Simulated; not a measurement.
# F2O2Cl2Pb4Zr2W4, r2SCAN +U: a self-consistent calculation at fixed positions

Program: an electronic-structure code (development build), plane waves with its own PAW datasets. The cell is a stack of two films. It was generated, and needn't be a real material.

## Input

Lengths are in Å, energies in eV and positions fractional. Keys for the starting density, mixing and convergence are left out.

```yaml
crystal:
  lattice:
    - [5.527871, -0.071335, -0.029683]
    - [-0.071174, 5.484651, -0.007302]
    - [-0.057166, -0.014095, 10.618485]
  atoms:
    - { symbol: F, position: [0.725475, 0.393059, 0.398154] }
    - { symbol: F, position: [0.742316, 0.891925, 0.40105] }
    - { symbol: O, position: [0.229298, 0.39193, 0.410436] }
    - { symbol: O, position: [0.1984, 0.888698, 0.40458] }
    - { symbol: Cl, position: [0.007927, 0.623421, 0.084692] }
    - { symbol: Cl, position: [0.453284, 0.126263, 0.088217] }
    - { symbol: Pb, position: [0.99141, 0.136328, 0.278008] }
    - { symbol: Pb, position: [0.441122, 0.63048, 0.281294] }
    - { symbol: Pb, position: [0.978577, 0.623048, 0.533057] }
    - { symbol: Pb, position: [0.441991, 0.137335, 0.532335] }
    - { symbol: Zr, position: [0.270575, 0.936287, 0.84645] }
    - { symbol: Zr, position: [0.751192, 0.913582, 0.679864] }
    - { symbol: W, position: [0.739751, 0.670633, 0.9354] }
    - { symbol: W, position: [0.741749, 0.184411, 0.937585] }
    - { symbol: W, position: [0.511881, 0.421353, 0.756916] }
    - { symbol: W, position: [0.018817, 0.431266, 0.758403] }
kpoints:
  mp_grid: { grid: [3, 4, 2], shift: [0.0, 0.5, 0.0] }
magnetization:
  spin_polarized: false
scf:
  occupations: { method: fermi_dirac }
  lower_state_search: "off"
hamiltonian:
  pseudopotentials: { kind: paw }
  xc: r2scan
  hubbard:
    projectors: all-electron-ortho-atomic
    sites: [{ species: W, l: d, u_eff: 3.87 }]
basis:
  ecutwfc: 500
```

## Result

- Free energy: -102561.3049 eV per cell, -6410.0816 eV per atom (its zero depends on the PAW datasets)
- Energy extrapolated to zero smearing: -102561.1519 eV per cell
- Valence electrons: 176
- k-points at the start of the run: 12
- Spin: not polarised

Electrons near each atom are the smooth valence density's integral over a sphere (radii in Å: F 0.96, O 0.95, Cl 1.28, Pb 1.40, Zr 1.40, W 1.40). The spheres may overlap, only waves up to 11 Å⁻¹ are summed, and the values aren't ionic charges.

| Atom | Electrons |
|---|---|
| F 1 | 6.75 |
| F 2 | 6.74 |
| O 3 | 5.69 |
| O 4 | 5.67 |
| Cl 5 | 6.41 |
| Cl 6 | 6.35 |
| Pb 7 | 11.92 |
| Pb 8 | 11.90 |
| Pb 9 | 12.17 |
| Pb 10 | 12.11 |
| Zr 11 | 9.81 |
| Zr 12 | 10.20 |
| W 13 | 12.66 |
| W 14 | 12.55 |
| W 15 | 12.48 |
| W 16 | 12.41 |

Eigenvalues of the Hubbard occupation matrices (for one spin):

- W 13 5d: 0.32 0.35 0.46 0.61 0.74
- W 14 5d: 0.29 0.35 0.51 0.65 0.71
- W 15 5d: 0.29 0.45 0.50 0.62 0.64
- W 16 5d: 0.27 0.37 0.58 0.60 0.69

Long-wave Fourier components of the smooth valence density, as its integral over the cell times exp(-iG·r), in electrons:

| h k l | d, Å | Re | Im |
|---|---|---|---|
| 0 0 1 | 10.618 | -13.0 | 14.4 |
| 1 0 0 | 5.526 | 0.21 | 16.6 |
| 0 1 0 | 5.483 | -5.74 | -2.99 |
| 0 0 2 | 5.309 | -2.87 | 31.5 |
| 1 0 -1 | 4.924 | 7.83 | 13.7 |
| 1 0 1 | 4.880 | -13.8 | 8.35 |
| 0 1 -1 | 4.878 | -1.97 | 5.56 |
| 0 1 1 | 4.866 | 3.01 | -6.53 |
| 1 -1 0 | 3.944 | -4.21 | -8.88 |
| 1 0 -2 | 3.849 | 4.25 | 11.8 |
| 1 1 0 | 3.843 | -8.68 | 5.55 |
| 0 1 -2 | 3.820 | 8.17 | 4.85 |
| 0 1 2 | 3.809 | 9.23 | 3.25 |
| 1 0 2 | 3.808 | -4.05 | 9.43 |

This state isn't known to be the ground state.
